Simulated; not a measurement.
# Rh2O4, r2SCAN: a self-consistent calculation at fixed positions

Program: an electronic-structure code (development build), plane waves with its own PAW datasets. The cell is a known structure type with other elements put in, at an estimated volume. It was generated, and needn't be a real material.

## Input

Lengths are in Å, energies in eV and positions fractional. Keys for the starting density, mixing and convergence are left out.

```yaml
crystal:
  lattice:
    - [4.483266, 0.0, 0.0]
    - [0.0, 4.483266, 0.0]
    - [0.0, 0.0, 3.095555]
  atoms:
    - { symbol: Rh, position: [0.0, 0.0, 0.0] }
    - { symbol: Rh, position: [0.5, 0.5, 0.5] }
    - { symbol: O, position: [0.3053, 0.3053, 0.0] }
    - { symbol: O, position: [0.1947, 0.8053, 0.5] }
    - { symbol: O, position: [0.6947, 0.6947, 0.0] }
    - { symbol: O, position: [0.8053, 0.1947, 0.5] }
kpoints:
  mp_grid: { grid: [4, 4, 6], shift: [0.5, 0.5, 0.0] }
magnetization:
  spin_polarized: false
scf:
  occupations: { method: fermi_dirac, width: 0.026 }
  lower_state_search: "off"
hamiltonian:
  pseudopotentials: { kind: paw }
  xc: r2scan
basis:
  ecutwfc: 500
```

## Result

- Free energy: -15100.1712 eV per cell, -2516.6952 eV per atom (its zero depends on the PAW datasets)
- Energy extrapolated to zero smearing: -15100.1630 eV per cell
- Valence electrons: 58
- k-points at the start of the run: 12
- Spin: not polarised

Electrons near each atom are the smooth valence density's integral over a sphere (radii in Å: Rh 1.40, O 0.95). The spheres may overlap, only waves up to 11 Å⁻¹ are summed, and the values aren't ionic charges.

| Atom | Electrons |
|---|---|
| Rh 1 | 16.96 |
| Rh 2 | 16.96 |
| O 3 | 5.74 |
| O 4 | 5.74 |
| O 5 | 5.74 |
| O 6 | 5.74 |

Long-wave Fourier components of the smooth valence density, as its integral over the cell times exp(-iG·r), in electrons:

| h k l | d, Å | Re | Im |
|---|---|---|---|
| 1 1 0 | 3.170 | 23.9 | 0.00 |
| 1 -1 0 | 3.170 | 23.9 | 0.00 |
| 0 1 1 | 2.547 | 12.7 | 0.00 |
| 0 1 -1 | 2.547 | 12.7 | 0.00 |
| 1 0 1 | 2.547 | 12.7 | 0.00 |
| 1 0 -1 | 2.547 | 12.7 | 0.00 |
| 0 2 0 | 2.242 | 5.09 | 0.00 |
| 2 0 0 | 2.242 | 5.09 | 0.00 |
| 1 1 1 | 2.215 | -12.0 | 0.00 |
| 1 1 -1 | 2.215 | -12.0 | 0.00 |
| 1 -1 1 | 2.215 | 12.0 | 0.00 |
| 1 -1 -1 | 2.215 | 12.0 | 0.00 |
| 1 2 0 | 2.005 | 7.30 | 0.00 |
| 1 -2 0 | 2.005 | -7.30 | 0.00 |

This state isn't known to be the ground state.
